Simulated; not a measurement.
# FeO2Cr, CAM-B3LYP: a self-consistent calculation at fixed positions

Program: an electronic-structure code (development build), plane waves with its own PAW datasets. The cell is a known structure type with other elements put in, at an estimated volume. It was generated, and needn't be a real material.

## Input

Lengths are in Å, energies in eV and positions fractional. Keys for the starting density, mixing and convergence are left out.

```yaml
crystal:
  lattice:
    - [2.90244803, 0.0, 0.0]
    - [-1.45122451, 2.51359395, 0.0]
    - [0.0, -1.67572634, 5.5639855]
  atoms:
    - { symbol: Fe, position: [0.0, 0.0, 0.0], spin: 4.0 }
    - { symbol: O, position: [0.10792, 0.21584, 0.32376] }
    - { symbol: O, position: [0.89208, 0.78416, 0.67624] }
    - { symbol: Cr, position: [0.5, 0.0, 0.5], spin: 3.0 }
kpoints:
  mp_grid: { grid: [7, 7, 3], shift: [0, 0, 0] }
magnetization:
  spin_polarized: true
scf:
  occupations: { method: fermi_dirac }
hamiltonian:
  pseudopotentials: { kind: paw }
  xc: cam_b3lyp
basis:
  ecutwfc: 420
```

## Result

- Free energy: -9010.8979 eV per cell, -2252.7245 eV per atom (its zero depends on the PAW datasets)
- Energy extrapolated to zero smearing: -9010.8979 eV per cell
- Valence electrons: 42
- k-points at the start of the run: 44
- Spin: collinear
- Total spin moment of the cell: about 6.0 μB

Electrons near each atom are the smooth valence density's integral over a sphere (radii in Å: Fe 1.40, O 0.95, Cr 1.40). The spheres may overlap, only waves up to 11 Å⁻¹ are summed, and the values aren't ionic charges. The spin moments are the program's own, from other spheres that don't overlap.

| Atom | Electrons | Spin moment, μB |
|---|---|---|
| Fe 1 | 16.18 | 2.83 |
| O 2 | 5.94 | 0.05 |
| O 3 | 5.94 | 0.05 |
| Cr 4 | 14.53 | 2.41 |

Long-wave Fourier components of the smooth valence density, as its integral over the cell times exp(-iG·r), in electrons:

| h k l | d, Å | Re | Im |
|---|---|---|---|
| 0 0 1 | 5.564 | -2.75 | 0.00 |
| 0 0 2 | 2.782 | 14.8 | 0.00 |
| 0 1 -1 | 2.486 | 7.96 | 0.00 |
| 1 0 0 | 2.486 | 8.05 | 0.00 |
| 1 -1 0 | 2.486 | 7.97 | 0.00 |
| 0 1 0 | 2.407 | 19.3 | 0.00 |
| 1 0 -1 | 2.407 | 19.4 | 0.00 |
| 1 -1 1 | 2.407 | 19.3 | 0.00 |
| 0 1 -2 | 2.153 | 9.95 | 0.00 |
| 1 0 1 | 2.153 | 10.0 | 0.00 |
| 1 -1 -1 | 2.153 | 9.95 | 0.00 |
| 0 1 1 | 2.008 | -4.23 | 0.00 |
| 1 -1 2 | 2.008 | -4.23 | 0.00 |
| 1 0 -2 | 2.008 | -4.18 | 0.00 |

This state isn't known to be the ground state. A hybrid can settle in a wrong state on a partly filled d or f shell, so these values are doubtful.
